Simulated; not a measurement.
# Cr2O2Cl2, PBE: a self-consistent calculation at fixed positions

Program: an electronic-structure code (development build), plane waves with its own PAW datasets. The cell is a known structure type with other elements put in, then strained and with its atoms displaced. It was generated, and needn't be a real material.

## Input

Lengths are in Å, energies in eV and positions fractional. Keys for the starting density, mixing and convergence are left out.

```yaml
crystal:
  lattice:
    - [3.758829, -0.003255, 0.002215]
    - [-0.002724, 3.156215, 0.040066]
    - [0.004793, 0.103636, 8.242693]
  atoms:
    - { symbol: Cr, position: [0.263001, 0.241198, 0.100204] }
    - { symbol: Cr, position: [0.748995, 0.754045, 0.907191] }
    - { symbol: O, position: [0.238878, 0.766599, 0.973871] }
    - { symbol: O, position: [0.747808, 0.253803, 0.038003] }
    - { symbol: Cl, position: [0.253174, 0.756025, 0.315949] }
    - { symbol: Cl, position: [0.736197, 0.253764, 0.687831] }
kpoints:
  mp_grid: { grid: [5, 6, 3], shift: [0.5, 0.0, 0.0] }
magnetization:
  spin_polarized: false
scf:
  occupations: { method: fermi_dirac }
  lower_state_search: "off"
hamiltonian:
  pseudopotentials: { kind: paw }
  xc: pbe
basis:
  ecutwfc: 420
```

## Result

- Free energy: -10050.8338 eV per cell, -1675.1390 eV per atom (its zero depends on the PAW datasets)
- Energy extrapolated to zero smearing: -10050.6421 eV per cell
- Valence electrons: 54
- k-points at the start of the run: 46
- Spin: not polarised

Electrons near each atom are the smooth valence density's integral over a sphere (radii in Å: Cr 1.40, O 0.95, Cl 1.28). The spheres may overlap, only waves up to 11 Å⁻¹ are summed, and the values aren't ionic charges.

| Atom | Electrons |
|---|---|
| Cr 1 | 14.34 |
| Cr 2 | 14.19 |
| O 3 | 5.82 |
| O 4 | 5.82 |
| Cl 5 | 6.23 |
| Cl 6 | 6.22 |

Long-wave Fourier components of the smooth valence density, as its integral over the cell times exp(-iG·r), in electrons:

| h k l | d, Å | Re | Im |
|---|---|---|---|
| 0 0 1 | 8.241 | 27.7 | -0.85 |
| 0 0 2 | 4.120 | 10.3 | -0.91 |
| 1 0 0 | 3.759 | -1.13 | 0.04 |
| 1 0 1 | 3.421 | -17.3 | 0.61 |
| 1 0 -1 | 3.418 | 16.7 | 0.06 |
| 0 1 0 | 3.155 | 1.22 | -0.02 |
| 0 1 1 | 2.972 | -4.95 | -0.05 |
| 0 1 -1 | 2.922 | 6.85 | 0.48 |
| 1 0 2 | 2.779 | -8.68 | 1.36 |
| 1 0 -2 | 2.775 | 9.13 | -0.45 |
| 0 0 3 | 2.747 | 8.26 | -0.67 |
| 0 1 2 | 2.536 | -21.7 | 1.07 |
| 0 1 -2 | 2.475 | 22.2 | 0.95 |
| 1 -1 0 | 2.419 | 3.65 | -1.97 |

This state isn't known to be the ground state.
